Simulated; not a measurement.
# Ni2S2Tl, r2SCAN: a self-consistent calculation at fixed positions

Program: an electronic-structure code (development build), plane waves with its own PAW datasets. The cell matches entry 1538745 of the Crystallography Open Database, at 0.985 times its volume per atom.

## Input

Lengths are in Å, energies in eV and positions fractional. Keys for the starting density, mixing and convergence are left out.

```yaml
crystal:
  lattice:
    - [-1.88634994, 1.88634994, 6.35250229]
    - [1.88634994, -1.88634994, 6.35250229]
    - [1.88634994, 1.88634994, -6.35250229]
  atoms:
    - { symbol: Ni, position: [0.75, 0.25, 0.5], spin: 2.0 }
    - { symbol: Ni, position: [0.25, 0.75, 0.5], spin: -2.0 }
    - { symbol: S, position: [0.36, 0.36, 0.0], spin: 0.0 }
    - { symbol: S, position: [0.64, 0.64, 0.0], spin: 0.0 }
    - { symbol: Tl, position: [0.0, 0.0, 0.0], spin: 0.0 }
kpoints:
  mp_grid: { grid: [5, 5, 7], shift: [0.0, 0.0, 0.0] }
magnetization:
  spin_polarized: true
scf:
  occupations: { method: tetrahedron }
hamiltonian:
  pseudopotentials: { kind: paw }
  xc: r2scan
basis:
  ecutwfc: 500
```

## Result

- Free energy: -24962.5252 eV per cell, -4992.5050 eV per atom (its zero depends on the PAW datasets)
- Valence electrons: 61
- k-points at the start of the run: 54
- Spin: collinear
- Total spin moment of the cell: about -3.0 μB

Electrons near each atom are the smooth valence density's integral over a sphere (radii in Å: Ni 1.38, S 1.32, Tl 1.40). The spheres may overlap, only waves up to 11 Å⁻¹ are summed, and the values aren't ionic charges. The spin moments are the program's own, from other spheres that don't overlap.

| Atom | Electrons | Spin moment, μB |
|---|---|---|
| Ni 1 | 17.73 | -1.15 |
| Ni 2 | 17.73 | -1.15 |
| S 3 | 5.43 | -0.27 |
| S 4 | 5.43 | -0.27 |
| Tl 5 | 11.22 | -0.04 |

Long-wave Fourier components of the smooth valence density, as its integral over the cell times exp(-iG·r), in electrons:

| h k l | d, Å | Re | Im |
|---|---|---|---|
| 1 1 -1 | 6.353 | -24.3 | 0.00 |
| 1 0 -1 | 3.617 | 3.85 | 0.00 |
| 0 1 0 | 3.617 | 3.85 | 0.00 |
| 0 1 -1 | 3.617 | 3.85 | 0.00 |
| 1 0 0 | 3.617 | 3.85 | 0.00 |
| 2 2 -2 | 3.176 | 29.8 | 0.00 |
| 1 2 -2 | 2.817 | 10.5 | 0.00 |
| 2 1 -2 | 2.817 | 10.5 | 0.00 |
| 2 1 -1 | 2.817 | 10.5 | 0.00 |
| 1 2 -1 | 2.817 | 10.5 | 0.00 |
| 1 -1 0 | 2.668 | -15.3 | 0.00 |
| 0 0 1 | 2.668 | -15.3 | 0.00 |
| 1 1 -2 | 2.460 | 29.2 | 0.00 |
| 2 0 -1 | 2.460 | 29.2 | 0.00 |

This state isn't known to be the ground state.
